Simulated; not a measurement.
# Al6Ni4O2, PBE: a self-consistent calculation at fixed positions

Program: an electronic-structure code (development build), plane waves with its own PAW datasets. The cell is a known structure type with other elements put in, then strained and with its atoms displaced. It was generated, and needn't be a real material.

## Input

Lengths are in Å, energies in eV and positions fractional. Keys for the starting density, mixing and convergence are left out.

```yaml
crystal:
  lattice:
    - [4.633288, 3.600174, 0.038578]
    - [4.560053, -3.505073, -0.012562]
    - [-0.013138, -0.033536, -4.568291]
  atoms:
    - { symbol: Al, position: [0.470785, 0.925208, 0.749049] }
    - { symbol: Al, position: [0.558588, 0.083856, 0.198905] }
    - { symbol: Al, position: [0.901327, 0.522773, 0.192121] }
    - { symbol: Al, position: [0.077336, 0.569609, 0.753608] }
    - { symbol: Ni, position: [0.163452, 0.191038, 0.028385] }
    - { symbol: Ni, position: [0.810794, 0.785918, 0.537629] }
    - { symbol: Ni, position: [0.81051, 0.8241, 0.020348] }
    - { symbol: Ni, position: [0.230766, 0.19833, 0.464738] }
    - { symbol: Al, position: [0.047046, 0.942815, 0.743848] }
    - { symbol: Al, position: [0.910713, 0.041044, 0.272866] }
    - { symbol: O, position: [0.651535, 0.389053, 0.731515] }
    - { symbol: O, position: [0.357743, 0.639597, 0.262525] }
kpoints:
  mp_grid: { grid: [3, 3, 4], shift: [0.5, 0.0, 0.0] }
magnetization:
  spin_polarized: false
scf:
  occupations: { method: fermi_dirac }
  lower_state_search: "off"
hamiltonian:
  pseudopotentials: { kind: paw }
  xc: pbe
basis:
  ecutwfc: 420
```

## Result

- Free energy: -27702.1486 eV per cell, -2308.5124 eV per atom (its zero depends on the PAW datasets)
- Energy extrapolated to zero smearing: -27702.0642 eV per cell
- Valence electrons: 102
- k-points at the start of the run: 19
- Spin: not polarised

Electrons near each atom are the smooth valence density's integral over a sphere (radii in Å: Al 1.40, Ni 1.38, O 0.95). The spheres may overlap, only waves up to 11 Å⁻¹ are summed, and the values aren't ionic charges.

| Atom | Electrons |
|---|---|
| Al 1 | 2.71 |
| Al 2 | 3.15 |
| Al 3 | 3.42 |
| Al 4 | 3.11 |
| Ni 5 | 18.60 |
| Ni 6 | 18.90 |
| Ni 7 | 19.29 |
| Ni 8 | 18.35 |
| Al 9 | 3.55 |
| Al 10 | 3.90 |
| O 11 | 5.29 |
| O 12 | 5.29 |

Long-wave Fourier components of the smooth valence density, as its integral over the cell times exp(-iG·r), in electrons:

| h k l | d, Å | Re | Im |
|---|---|---|---|
| 1 0 0 | 5.678 | 19.2 | 1.39 |
| 0 1 0 | 5.566 | 17.8 | 1.72 |
| 1 1 0 | 4.596 | -38.3 | 1.69 |
| 0 0 1 | 4.568 | 0.23 | -4.45 |
| 1 0 -1 | 3.585 | 18.9 | 2.98 |
| 1 -1 0 | 3.552 | 54.7 | -1.99 |
| 0 1 1 | 3.545 | 2.67 | -3.41 |
| 1 0 1 | 3.533 | -6.31 | 1.48 |
| 0 1 -1 | 3.517 | 6.15 | 1.87 |
| 1 1 -1 | 3.249 | 6.82 | -4.96 |
| 1 1 1 | 3.231 | 2.11 | 0.47 |
| 2 0 0 | 2.839 | -38.8 | 3.72 |
| 2 1 0 | 2.835 | -47.6 | 1.76 |
| 1 -1 -1 | 2.824 | -8.80 | 11.5 |

This state isn't known to be the ground state.
